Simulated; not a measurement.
# BaTiO3, r2SCANh: a self-consistent calculation at fixed positions

Program: an electronic-structure code (development build), plane waves with its own PAW datasets. The cell matches entry 9014756 of the Crystallography Open Database, at 1.032 times its volume per atom.

## Input

Lengths are in Å, energies in eV and positions fractional. Keys for the starting density, mixing and convergence are left out.

```yaml
crystal:
  lattice:
    - [4.045678, 0.0, 0.0]
    - [0.010447, 4.045668, 0.0]
    - [0.010447, 0.010427, 4.045648]
  atoms:
    - { symbol: Ba, position: [0.0, 0.0, 0.0] }
    - { symbol: Ti, position: [0.486, 0.486, 0.486], spin: 1.0 }
    - { symbol: O, position: [0.5084, 0.5084, 0.0185] }
    - { symbol: O, position: [0.0185, 0.5084, 0.5084] }
    - { symbol: O, position: [0.5084, 0.0185, 0.5084] }
kpoints:
  mp_grid: { grid: [3, 3, 3], shift: [0, 0, 0] }
magnetization:
  spin_polarized: true
scf:
  occupations: { method: fermi_dirac }
hamiltonian:
  pseudopotentials: { kind: paw }
  xc: r2scanh
basis:
  ecutwfc: 500
```

## Result

The hybrid ran on the mesh above. Its free energy and density were then corrected to a 5×5×5 mesh, by adding the change that an r2SCAN run showed between the two meshes.

- Free energy: -10182.8098 eV per cell, -2036.5620 eV per atom (its zero depends on the PAW datasets)
- Valence electrons: 40
- k-points at the start of the run: 6
- Spin: collinear, with every site's spin moment under 0.01 μB

Electrons near each atom are the smooth valence density's integral over a sphere (radii in Å: Ba 1.40, Ti 1.40, O 0.95). The spheres may overlap, only waves up to 11 Å⁻¹ are summed, and the values aren't ionic charges.

| Atom | Electrons |
|---|---|
| Ba 1 | 7.41 |
| Ti 2 | 11.67 |
| O 3 | 5.75 |
| O 4 | 5.75 |
| O 5 | 5.75 |

Long-wave Fourier components of the smooth valence density, as its integral over the cell times exp(-iG·r), in electrons:

| h k l | d, Å | Re | Im |
|---|---|---|---|
| 0 0 1 | 4.046 | -8.51 | -0.84 |
| 0 1 0 | 4.046 | -8.51 | -0.84 |
| 1 0 0 | 4.046 | -8.51 | -0.84 |
| 0 1 1 | 2.864 | 5.54 | 2.27 |
| 1 0 1 | 2.864 | 5.54 | 2.27 |
| 1 1 0 | 2.864 | 5.54 | 2.27 |
| 0 1 -1 | 2.857 | 5.54 | 0.00 |
| 1 0 -1 | 2.857 | 5.54 | 0.00 |
| 1 -1 0 | 2.857 | 5.54 | 0.00 |
| 1 1 1 | 2.342 | 7.21 | -4.01 |
| 1 1 -1 | 2.334 | 7.23 | -1.34 |
| 1 -1 -1 | 2.334 | 7.23 | 1.34 |
| 1 -1 1 | 2.334 | 7.23 | -1.34 |
| 0 0 2 | 2.023 | 14.9 | -0.56 |

This state isn't known to be the ground state. A hybrid can settle in a wrong state on a partly filled d or f shell, so these values are doubtful.
